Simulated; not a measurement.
# Ca4S4, a composed functional: a self-consistent calculation at fixed positions

Program: an electronic-structure code (development build), plane waves with its own PAW datasets. The cell is strained, with displaced atoms. It was generated, and needn't be a real material.

## Input

Lengths are in Å, energies in eV and positions fractional. Keys for the starting density, mixing and convergence are left out.

```yaml
crystal:
  lattice:
    - [-5.692528, 2.868499, 2.832909]
    - [2.858666, -2.866159, 5.688282]
    - [2.83454, 2.844045, 0.001006]
  atoms:
    - { symbol: Ca, position: [0.003968, 0.974356, 0.056909] }
    - { symbol: Ca, position: [0.983645, 0.527961, 0.441789] }
    - { symbol: Ca, position: [0.518109, 0.755983, 0.252762] }
    - { symbol: Ca, position: [0.584916, 0.241289, 0.807207] }
    - { symbol: S, position: [0.227558, 0.391491, 0.054129] }
    - { symbol: S, position: [0.242215, 0.896299, 0.559786] }
    - { symbol: S, position: [0.824792, 0.10024, 0.355802] }
    - { symbol: S, position: [0.761266, 0.604, 0.852746] }
kpoints:
  mp_grid: { grid: [3, 3, 5], shift: [0.5, 0.0, 0.5] }
magnetization:
  spin_polarized: false
scf:
  occupations: { method: fermi_dirac }
  lower_state_search: "off"
hamiltonian:
  pseudopotentials: { kind: paw }
  xc: { exchange: { rpw86: 0.19, slater: 0.81 }, correlation: pbe }
basis:
  ecutwfc: 420
```

## Result

- Free energy: -10543.4804 eV per cell, -1317.9351 eV per atom (its zero depends on the PAW datasets)
- Energy extrapolated to zero smearing: -10543.4803 eV per cell
- Valence electrons: 64
- k-points at the start of the run: 23
- Spin: not polarised

Electrons near each atom are the smooth valence density's integral over a sphere (radii in Å: Ca 1.40, S 1.32). The spheres may overlap, only waves up to 11 Å⁻¹ are summed, and the values aren't ionic charges.

| Atom | Electrons |
|---|---|
| Ca 1 | 8.92 |
| Ca 2 | 8.59 |
| Ca 3 | 8.42 |
| Ca 4 | 8.46 |
| S 5 | 5.19 |
| S 6 | 5.36 |
| S 7 | 5.45 |
| S 8 | 5.42 |

Long-wave Fourier components of the smooth valence density, as its integral over the cell times exp(-iG·r), in electrons:

| h k l | d, Å | Re | Im |
|---|---|---|---|
| 0 1 0 | 6.868 | 0.95 | 2.84 |
| 1 0 0 | 6.578 | 5.00 | 5.22 |
| 1 -1 0 | 5.245 | -1.91 | -1.35 |
| 1 1 0 | 4.373 | 2.81 | -0.76 |
| 0 0 1 | 3.844 | 2.32 | -5.08 |
| 1 0 -1 | 3.837 | 0.08 | 5.35 |
| 0 2 0 | 3.434 | 2.97 | -0.33 |
| 0 1 -1 | 3.433 | -4.62 | -1.45 |
| 1 -1 -1 | 3.426 | -1.84 | 3.17 |
| 1 -2 0 | 3.297 | 11.0 | -2.05 |
| 2 0 0 | 3.289 | 9.72 | -3.93 |
| 0 1 1 | 3.280 | 11.8 | -5.81 |
| 1 1 -1 | 3.279 | 11.3 | 3.05 |
| 2 -1 0 | 3.199 | 4.46 | -3.98 |

This state isn't known to be the ground state.
